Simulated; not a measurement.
# GaMn3Au, PBE: a self-consistent calculation at fixed positions

Program: an electronic-structure code (development build), plane waves with its own PAW datasets. The cell is a known structure type with other elements put in, at an estimated volume. It was generated, and needn't be a real material.

## Input

Lengths are in Å, energies in eV and positions fractional. Keys for the starting density, mixing and convergence are left out.

```yaml
crystal:
  lattice:
    - [4.174223, 0.0, 0.0]
    - [0.0, 4.174223, 0.0]
    - [0.0, 0.0, 4.174223]
  atoms:
    - { symbol: Ga, position: [0.0, 0.0, 0.0] }
    - { symbol: Mn, position: [0.0, 0.5, 0.5], spin: 4.5 }
    - { symbol: Mn, position: [0.5, 0.0, 0.5], spin: 4.5 }
    - { symbol: Mn, position: [0.5, 0.5, 0.0], spin: 4.5 }
    - { symbol: Au, position: [0.5, 0.5, 0.5] }
kpoints:
  mp_grid: { grid: [4, 4, 4], shift: [0.5, 0.5, 0.5] }
magnetization:
  spin_polarized: true
scf:
  occupations: { method: fermi_dirac, width: 0.0532 }
hamiltonian:
  pseudopotentials: { kind: paw }
  xc: pbe
basis:
  ecutwfc: 420
```

## Result

- Free energy: -28617.2132 eV per cell, -5723.4426 eV per atom (its zero depends on the PAW datasets)
- Energy extrapolated to zero smearing: -28617.2031 eV per cell
- Valence electrons: 77
- k-points at the start of the run: 4
- Spin: collinear
- Total spin moment of the cell: about 9.3 μB

Electrons near each atom are the smooth valence density's integral over a sphere (radii in Å: Ga 1.40, Mn 1.40, Au 1.40). The spheres may overlap, only waves up to 11 Å⁻¹ are summed, and the values aren't ionic charges. The spin moments are the program's own, from other spheres that don't overlap.

| Atom | Electrons | Spin moment, μB |
|---|---|---|
| Ga 1 | 11.88 | -0.12 |
| Mn 2 | 15.50 | 2.74 |
| Mn 3 | 15.50 | 2.74 |
| Mn 4 | 15.50 | 2.74 |
| Au 5 | 19.79 | 0.35 |

Long-wave Fourier components of the smooth valence density, as its integral over the cell times exp(-iG·r), in electrons:

| h k l | d, Å | Re | Im |
|---|---|---|---|
| 0 0 1 | 4.174 | -16.2 | 0.00 |
| 0 1 0 | 4.174 | -16.2 | 0.00 |
| 1 0 0 | 4.174 | -16.2 | 0.00 |
| 0 1 1 | 2.952 | 10.2 | 0.00 |
| 0 1 -1 | 2.952 | 10.2 | 0.00 |
| 1 0 1 | 2.952 | 10.2 | 0.00 |
| 1 0 -1 | 2.952 | 10.2 | 0.00 |
| 1 1 0 | 2.952 | 10.2 | 0.00 |
| 1 -1 0 | 2.952 | 10.2 | 0.00 |
| 1 1 1 | 2.410 | 25.4 | 0.00 |
| 1 1 -1 | 2.410 | 25.4 | 0.00 |
| 1 -1 1 | 2.410 | 25.4 | 0.00 |
| 1 -1 -1 | 2.410 | 25.4 | 0.00 |
| 0 0 2 | 2.087 | 38.2 | 0.00 |

This state isn't known to be the ground state.
